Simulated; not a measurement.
# B20As10, a composed functional: a self-consistent calculation at fixed positions

Program: an electronic-structure code (development build), plane waves with its own PAW datasets. The cell is a slab in vacuum. It was generated, and needn't be a real material.

## Input

Lengths are in Å, energies in eV and positions fractional. Keys for the starting density, mixing and convergence are left out.

```yaml
crystal:
  lattice:
    - [4.623768, 0.0, 0.0]
    - [1.057177, -3.015958, 0.0]
    - [0.0, 0.0, 37.19790754]
  atoms:
    - { symbol: B, position: [0.632226, 0.463713, 0.22850748] }
    - { symbol: B, position: [0.032436, 0.780355, 0.28415845] }
    - { symbol: B, position: [0.393912, 0.973367, 0.33510205] }
    - { symbol: B, position: [0.792396, 0.388023, 0.39647018] }
    - { symbol: B, position: [0.201863, 0.66545, 0.45709069] }
    - { symbol: B, position: [0.636766, 0.904911, 0.51421783] }
    - { symbol: B, position: [0.047191, 0.257012, 0.57206477] }
    - { symbol: B, position: [0.384853, 0.534009, 0.63346468] }
    - { symbol: B, position: [0.806673, 0.859156, 0.68505182] }
    - { symbol: B, position: [0.217802, 0.188122, 0.75171921] }
    - { symbol: B, position: [0.757449, 0.850621, 0.24029535] }
    - { symbol: B, position: [0.238354, 0.101404, 0.30634065] }
    - { symbol: B, position: [0.61469, 0.467775, 0.3536145] }
    - { symbol: B, position: [0.964774, 0.727332, 0.42149985] }
    - { symbol: B, position: [0.417726, 0.095885, 0.47123662] }
    - { symbol: B, position: [0.766623, 0.3414, 0.5324244] }
    - { symbol: B, position: [0.153691, 0.643634, 0.58613522] }
    - { symbol: B, position: [0.599569, 0.944545, 0.6479578] }
    - { symbol: B, position: [0.00706, 0.191803, 0.70650389] }
    - { symbol: B, position: [0.369058, 0.576221, 0.77149252] }
    - { symbol: As, position: [0.22453, 0.143682, 0.23005356] }
    - { symbol: As, position: [0.567976, 0.505934, 0.28956099] }
    - { symbol: As, position: [0.988756, 0.707419, 0.35151387] }
    - { symbol: As, position: [0.410884, 0.115744, 0.40968258] }
    - { symbol: As, position: [0.77182, 0.337497, 0.46203482] }
    - { symbol: As, position: [0.131103, 0.591782, 0.52380258] }
    - { symbol: As, position: [0.605425, 0.980413, 0.5816805] }
    - { symbol: As, position: [0.948181, 0.23799, 0.63655923] }
    - { symbol: As, position: [0.320189, 0.68087, 0.69240167] }
    - { symbol: As, position: [0.761774, 0.86154, 0.76010746] }
kpoints:
  mp_grid: { grid: [4, 6, 1], shift: [0.0, 0.5, 0.0] }
magnetization:
  spin_polarized: false
scf:
  occupations: { method: fermi_dirac }
  lower_state_search: "off"
hamiltonian:
  pseudopotentials: { kind: paw }
  xc: { exchange: r2scan, correlation: pbesol }
efield:
  axis: 3
  dipole_correction: true
  amplitude: -0.268
basis:
  ecutwfc: 500
```

## Result

- Free energy: -51806.1979 eV per cell, -1726.8733 eV per atom (its zero depends on the PAW datasets)
- Energy extrapolated to zero smearing: -51806.0735 eV per cell
- Valence electrons: 210
- k-points at the start of the run: 12
- Spin: not polarised

Electrons near each atom are the smooth valence density's integral over a sphere (radii in Å: B 1.15, As 1.40). The spheres may overlap, only waves up to 11 Å⁻¹ are summed, and the values aren't ionic charges.

| Atom | Electrons |
|---|---|
| B 1 | 3.00 |
| B 2 | 2.73 |
| B 3 | 3.68 |
| B 4 | 3.04 |
| B 5 | 3.06 |
| B 6 | 3.04 |
| B 7 | 3.29 |
| B 8 | 2.88 |
| B 9 | 3.04 |
| B 10 | 2.80 |
| B 11 | 3.03 |
| B 12 | 3.71 |
| B 13 | 3.09 |
| B 14 | 3.10 |
| B 15 | 3.10 |
| B 16 | 3.12 |
| B 17 | 3.18 |
| B 18 | 3.24 |
| B 19 | 3.13 |
| B 20 | 2.63 |
| As 21 | 13.90 |
| As 22 | 14.37 |
| As 23 | 14.22 |
| As 24 | 14.17 |
| As 25 | 14.36 |
| As 26 | 14.36 |
| As 27 | 14.10 |
| As 28 | 14.27 |
| As 29 | 14.48 |
| As 30 | 13.88 |

Long-wave Fourier components of the smooth valence density, as its integral over the cell times exp(-iG·r), in electrons:

| h k l | d, Å | Re | Im |
|---|---|---|---|
| 0 0 1 | 37.198 | -111 | -4.35 |
| 0 0 2 | 18.599 | -26.2 | -1.72 |
| 0 0 3 | 12.399 | 25.5 | 4.16 |
| 0 0 4 | 9.300 | 21.3 | 3.00 |
| 0 0 5 | 7.440 | -0.53 | -5.31 |
| 0 0 6 | 6.200 | -19.1 | 1.09 |
| 0 0 7 | 5.314 | -6.93 | -0.23 |
| 0 0 8 | 4.650 | 7.25 | -0.57 |
| 1 0 0 | 4.364 | -0.14 | 3.08 |
| 1 0 1 | 4.334 | -12.8 | 1.27 |
| 1 0 -1 | 4.334 | 6.50 | -12.0 |
| 1 0 2 | 4.248 | 1.00 | 1.12 |
| 1 0 -2 | 4.248 | 11.4 | 12.6 |
| 0 0 9 | 4.133 | 20.5 | 3.35 |

This state isn't known to be the ground state.
